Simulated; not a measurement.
# Bi4Sm2B2, PBE: a self-consistent calculation at fixed positions

Program: an electronic-structure code (development build), plane waves with its own PAW datasets. The cell is a known structure type with other elements put in, at an estimated volume. It was generated, and needn't be a real material.

## Input

Lengths are in Å, energies in eV and positions fractional. Keys for the starting density, mixing and convergence are left out.

```yaml
crystal:
  lattice:
    - [4.449053, 0.0, 0.0]
    - [0.0, 4.449053, 0.0]
    - [0.0, 0.0, 9.429205]
  atoms:
    - { symbol: Bi, position: [0.25, 0.25, 0.8153] }
    - { symbol: Bi, position: [0.75, 0.75, 0.1847] }
    - { symbol: Sm, position: [0.75, 0.75, 0.7635] }
    - { symbol: Sm, position: [0.25, 0.25, 0.2365] }
    - { symbol: Bi, position: [0.75, 0.25, 0.5] }
    - { symbol: Bi, position: [0.25, 0.75, 0.5] }
    - { symbol: B, position: [0.75, 0.25, 0.0] }
    - { symbol: B, position: [0.25, 0.75, 0.0] }
kpoints:
  mp_grid: { grid: [4, 4, 2], shift: [0.5, 0.5, 0.0] }
magnetization:
  spin_polarized: false
scf:
  occupations: { method: fermi_dirac, width: 0.0865 }
  lower_state_search: "off"
hamiltonian:
  pseudopotentials: { kind: paw }
  xc: pbe
basis:
  ecutwfc: 420
```

## Result

- Free energy: -66376.0727 eV per cell, -8297.0091 eV per atom (its zero depends on the PAW datasets)
- Energy extrapolated to zero smearing: -66375.4623 eV per cell
- Valence electrons: 98
- k-points at the start of the run: 6
- Spin: not polarised

Electrons near each atom are the smooth valence density's integral over a sphere (radii in Å: Bi 1.40, Sm 1.40, B 1.15). The spheres may overlap, only waves up to 11 Å⁻¹ are summed, and the values aren't ionic charges.

| Atom | Electrons |
|---|---|
| Bi 1 | 12.87 |
| Bi 2 | 12.87 |
| Sm 3 | 13.77 |
| Sm 4 | 13.77 |
| Bi 5 | 12.96 |
| Bi 6 | 12.96 |
| B 7 | 2.22 |
| B 8 | 2.22 |

Long-wave Fourier components of the smooth valence density, as its integral over the cell times exp(-iG·r), in electrons:

| h k l | d, Å | Re | Im |
|---|---|---|---|
| 0 0 1 | 9.429 | -8.68 | 0.00 |
| 0 0 2 | 4.715 | -12.2 | 0.00 |
| 0 1 1 | 4.024 | -3.16 | 0.00 |
| 0 1 -1 | 4.024 | 3.16 | 0.00 |
| 1 0 1 | 4.024 | -3.16 | 0.00 |
| 1 0 -1 | 4.024 | 3.16 | 0.00 |
| 0 1 2 | 3.236 | 9.37 | 0.00 |
| 0 1 -2 | 3.236 | -9.37 | 0.00 |
| 1 0 2 | 3.236 | 9.37 | 0.00 |
| 1 0 -2 | 3.236 | -9.37 | 0.00 |
| 1 1 0 | 3.146 | -15.1 | 0.00 |
| 1 -1 0 | 3.146 | 15.1 | 0.00 |
| 0 0 3 | 3.143 | -33.9 | 0.00 |
| 1 1 1 | 2.984 | -20.8 | 0.00 |

This state isn't known to be the ground state.
